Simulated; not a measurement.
# KO8BrSe2, r2SCAN: a self-consistent calculation at fixed positions

Program: an electronic-structure code (development build), plane waves with its own PAW datasets. The cell is a known structure type with other elements put in, at an estimated volume. It was generated, and needn't be a real material.

## Input

Lengths are in Å, energies in eV and positions fractional. Keys for the starting density, mixing and convergence are left out.

```yaml
crystal:
  lattice:
    - [0.0, 5.256027, 0.0]
    - [5.423762, -2.628013, 0.0]
    - [3.311447, 0.0, -6.656269]
  atoms:
    - { symbol: K, position: [0.5, 0.0, 0.5] }
    - { symbol: O, position: [0.6757, 0.3514, 0.074] }
    - { symbol: O, position: [0.3243, 0.6486, 0.926] }
    - { symbol: Br, position: [0.0, 0.0, 0.0] }
    - { symbol: O, position: [0.3695, 0.2332, 0.7903] }
    - { symbol: O, position: [0.1363, 0.7668, 0.2097] }
    - { symbol: O, position: [0.6305, 0.7668, 0.2097] }
    - { symbol: O, position: [0.8637, 0.2332, 0.7903] }
    - { symbol: Se, position: [0.6995, 0.399, 0.8421] }
    - { symbol: Se, position: [0.3005, 0.601, 0.1579] }
    - { symbol: O, position: [0.8538, 0.7076, 0.67] }
    - { symbol: O, position: [0.1462, 0.2924, 0.33] }
kpoints:
  mp_grid: { grid: [4, 4, 3], shift: [0.0, 0.5, 0.5] }
magnetization:
  spin_polarized: false
scf:
  occupations: { method: fermi_dirac }
  lower_state_search: "off"
hamiltonian:
  pseudopotentials: { kind: paw }
  xc: r2scan
basis:
  ecutwfc: 500
```

## Result

- Free energy: -19826.9002 eV per cell, -1652.2417 eV per atom (its zero depends on the PAW datasets)
- Energy extrapolated to zero smearing: -19826.9002 eV per cell
- Valence electrons: 96
- k-points at the start of the run: 16
- Spin: not polarised

Electrons near each atom are the smooth valence density's integral over a sphere (radii in Å: K 1.40, O 0.95, Br 1.40, Se 1.40). The spheres may overlap, only waves up to 11 Å⁻¹ are summed, and the values aren't ionic charges.

| Atom | Electrons |
|---|---|
| K 1 | 7.78 |
| O 2 | 5.78 |
| O 3 | 5.78 |
| Br 4 | 6.26 |
| O 5 | 5.73 |
| O 6 | 5.73 |
| O 7 | 5.73 |
| O 8 | 5.73 |
| Se 9 | 18.03 |
| Se 10 | 18.03 |
| O 11 | 5.81 |
| O 12 | 5.81 |

Long-wave Fourier components of the smooth valence density, as its integral over the cell times exp(-iG·r), in electrons:

| h k l | d, Å | Re | Im |
|---|---|---|---|
| 0 0 1 | 6.656 | 23.8 | 0.00 |
| 0 1 1 | 5.170 | 3.00 | 0.00 |
| 0 1 0 | 4.856 | -16.7 | 0.00 |
| 1 -1 0 | 4.622 | -8.83 | 0.00 |
| 1 0 0 | 4.622 | -8.83 | 0.00 |
| 1 0 1 | 4.241 | -24.3 | 0.00 |
| 1 -1 -1 | 4.241 | -24.3 | 0.00 |
| 0 1 2 | 3.591 | 36.1 | 0.00 |
| 1 0 -1 | 3.468 | 19.4 | 0.00 |
| 1 -1 1 | 3.468 | 19.4 | 0.00 |
| 0 0 2 | 3.328 | -16.2 | 0.00 |
| 0 1 -1 | 3.287 | -32.9 | 0.00 |
| 1 0 2 | 3.022 | -10.9 | 0.00 |
| 1 -1 -2 | 3.022 | -10.9 | 0.00 |

This state isn't known to be the ground state.
